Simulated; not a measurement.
# TiCoSi, PBE: a self-consistent calculation at fixed positions

Program: an electronic-structure code (development build), plane waves with its own PAW datasets. The cell is a known structure type with other elements put in, then strained and with its atoms displaced. It was generated, and needn't be a real material.

## Input

Lengths are in Å, energies in eV and positions fractional. Keys for the starting density, mixing and convergence are left out.

```yaml
crystal:
  lattice:
    - [0.020546, 2.736783, 2.768942]
    - [2.84993, 0.011752, 2.777736]
    - [2.803311, 2.698958, 0.058371]
  atoms:
    - { symbol: Ti, position: [0.21182, 0.283527, 0.233491] }
    - { symbol: Co, position: [0.976936, 0.027502, 0.981799] }
    - { symbol: Si, position: [0.527458, 0.476594, 0.499241] }
kpoints:
  mp_grid: { grid: [6, 6, 6], shift: [0.0, 0.5, 0.5] }
magnetization:
  spin_polarized: false
scf:
  occupations: { method: fermi_dirac }
  lower_state_search: "off"
hamiltonian:
  pseudopotentials: { kind: paw }
  xc: pbe
basis:
  ecutwfc: 420
```

## Result

- Free energy: -8260.6637 eV per cell, -2753.5546 eV per atom (its zero depends on the PAW datasets)
- Energy extrapolated to zero smearing: -8260.6240 eV per cell
- Valence electrons: 33
- k-points at the start of the run: 108
- Spin: not polarised

Electrons near each atom are the smooth valence density's integral over a sphere (radii in Å: Ti 1.40, Co 1.39, Si 1.40). The spheres may overlap, only waves up to 11 Å⁻¹ are summed, and the values aren't ionic charges.

| Atom | Electrons |
|---|---|
| Ti 1 | 11.71 |
| Co 2 | 16.96 |
| Si 3 | 3.80 |

Long-wave Fourier components of the smooth valence density, as the integral over the cell of the density times exp(-iG·r), in electrons:

| h k l | d, Å | Re | Im |
|---|---|---|---|
| 1 1 1 | 3.218 | 10.6 | 8.83 |
| 0 1 0 | 3.198 | 9.91 | -9.97 |
| 1 0 0 | 3.187 | 13.5 | -5.31 |
| 0 0 1 | 3.128 | 12.4 | -6.03 |
| 0 1 1 | 2.816 | 6.10 | 0.18 |
| 1 1 0 | 2.743 | 5.98 | -0.57 |
| 1 0 1 | 2.712 | 5.91 | 0.63 |
| 1 2 1 | 1.989 | 14.3 | -1.18 |
| 1 -1 0 | 1.963 | 13.2 | 4.97 |
| 2 1 1 | 1.946 | 13.4 | 3.82 |
| 1 1 2 | 1.944 | 13.6 | 2.95 |
| 1 0 -1 | 1.941 | 13.8 | 0.91 |
| 0 1 -1 | 1.911 | 13.1 | -4.01 |
| 0 2 1 | 1.701 | 9.26 | 1.73 |

This state isn't known to be the ground state. Spin polarisation was switched off, and a magnetic state may lie much lower.
